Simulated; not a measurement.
# Cd2C, a composed functional: a self-consistent calculation at fixed positions

Program: an electronic-structure code (development build), plane waves with its own PAW datasets. The cell is a known structure type with other elements put in, at an estimated volume. It was generated, and needn't be a real material.

## Input

Lengths are in Å, energies in eV and positions fractional. Keys for the starting density, mixing and convergence are left out.

```yaml
crystal:
  lattice:
    - [0.0, 2.923421, 2.923421]
    - [2.923421, 0.0, 2.923421]
    - [2.923421, 2.923421, 0.0]
  atoms:
    - { symbol: Cd, position: [0.25, 0.25, 0.25] }
    - { symbol: Cd, position: [0.75, 0.75, 0.75] }
    - { symbol: C, position: [0.0, 0.0, 0.0] }
kpoints:
  mp_grid: { grid: [3, 3, 3], shift: [0, 0, 0] }
magnetization:
  spin_polarized: false
scf:
  occupations: { method: fermi_dirac }
hamiltonian:
  pseudopotentials: { kind: paw }
  xc:
    exchange: pbe
    correlation: pbe
    exx: { coeff: 0.254, omega: 0.279 }
basis:
  ecutwfc: 420
```

## Result

The hybrid ran on the mesh above. Its free energy and density were then corrected to a 5×5×5 mesh, by adding the change that a PBE run showed between the two meshes.

- Free energy: -16763.6517 eV per cell, -5587.8839 eV per atom (its zero depends on the PAW datasets)
- Valence electrons: 44
- k-points at the start of the run: 4
- Spin: not polarised

Electrons near each atom are the smooth valence density's integral over a sphere (radii in Å: Cd 1.40, C 1.06). The spheres may overlap, only waves up to 11 Å⁻¹ are summed, and the values aren't ionic charges.

| Atom | Electrons |
|---|---|
| Cd 1 | 18.79 |
| Cd 2 | 18.79 |
| C 3 | 3.43 |

Long-wave Fourier components of the smooth valence density, as its integral over the cell times exp(-iG·r), in electrons:

| h k l | d, Å | Re | Im |
|---|---|---|---|
| 0 0 1 | 3.376 | 2.72 | 0.00 |
| 0 1 0 | 3.376 | 2.72 | 0.00 |
| 1 0 0 | 3.376 | 2.72 | 0.00 |
| 1 1 1 | 3.376 | 2.72 | 0.00 |
| 0 1 1 | 2.923 | -24.2 | 0.00 |
| 1 0 1 | 2.923 | -24.2 | 0.00 |
| 1 1 0 | 2.923 | -24.2 | 0.00 |
| 0 1 -1 | 2.067 | 20.5 | 0.00 |
| 1 0 -1 | 2.067 | 20.5 | 0.00 |
| 1 1 2 | 2.067 | 20.5 | 0.00 |
| 1 2 1 | 2.067 | 20.5 | 0.00 |
| 1 -1 0 | 2.067 | 20.5 | 0.00 |
| 2 1 1 | 2.067 | 20.5 | 0.00 |
| 0 1 2 | 1.763 | 0.69 | 0.00 |

This state isn't known to be the ground state.
